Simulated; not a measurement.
# BrAg, a composed functional: a self-consistent calculation at fixed positions

Program: an electronic-structure code (development build), plane waves with its own PAW datasets. The cell matches entry 1509151 of the Crystallography Open Database, at 0.984 times its volume per atom.

## Input

Lengths are in Å, energies in eV and positions fractional. Keys for the starting density, mixing and convergence are left out.

```yaml
crystal:
  lattice:
    - [0.0, 2.85452846, 2.85452846]
    - [2.85452846, 0.0, 2.85452846]
    - [2.85452846, 2.85452846, 0.0]
  atoms:
    - { symbol: Br, position: [0.5, 0.5, 0.5] }
    - { symbol: Ag, position: [0.0, 0.0, 0.0] }
kpoints:
  mp_grid: { grid: [6, 6, 6], shift: [0.0, 0.0, 0.0] }
magnetization:
  spin_polarized: false
scf:
  occupations: { method: fermi_dirac }
  lower_state_search: "off"
hamiltonian:
  pseudopotentials: { kind: paw }
  xc: { exchange: b88, correlation: vwn5 }
basis:
  ecutwfc: 420
```

## Result

- Free energy: -10498.2875 eV per cell, -5249.1437 eV per atom (its zero depends on the PAW datasets)
- Energy extrapolated to zero smearing: -10498.2873 eV per cell
- Valence electrons: 26
- k-points at the start of the run: 16
- Spin: not polarised

Electrons near each atom are the smooth valence density's integral over a sphere (radii in Å: Br 1.40, Ag 1.40). The spheres may overlap, only waves up to 11 Å⁻¹ are summed, and the values aren't ionic charges.

| Atom | Electrons |
|---|---|
| Br 1 | 6.16 |
| Ag 2 | 17.92 |

Long-wave Fourier components of the smooth valence density, as its integral over the cell times exp(-iG·r), in electrons:

| h k l | d, Å | Re | Im |
|---|---|---|---|
| 0 0 1 | 3.296 | 10.1 | 0.00 |
| 0 1 0 | 3.296 | 10.1 | 0.00 |
| 1 0 0 | 3.296 | 10.1 | 0.00 |
| 1 1 1 | 3.296 | 10.1 | 0.00 |
| 0 1 1 | 2.854 | 14.9 | 0.00 |
| 1 0 1 | 2.854 | 14.9 | 0.00 |
| 1 1 0 | 2.854 | 14.9 | 0.00 |
| 0 1 -1 | 2.018 | 9.40 | 0.00 |
| 1 0 -1 | 2.018 | 9.40 | 0.00 |
| 1 1 2 | 2.018 | 9.40 | 0.00 |
| 1 -1 0 | 2.018 | 9.40 | 0.00 |
| 1 2 1 | 2.018 | 9.40 | 0.00 |
| 2 1 1 | 2.018 | 9.40 | 0.00 |
| 0 1 2 | 1.721 | 6.51 | 0.00 |

This state isn't known to be the ground state.
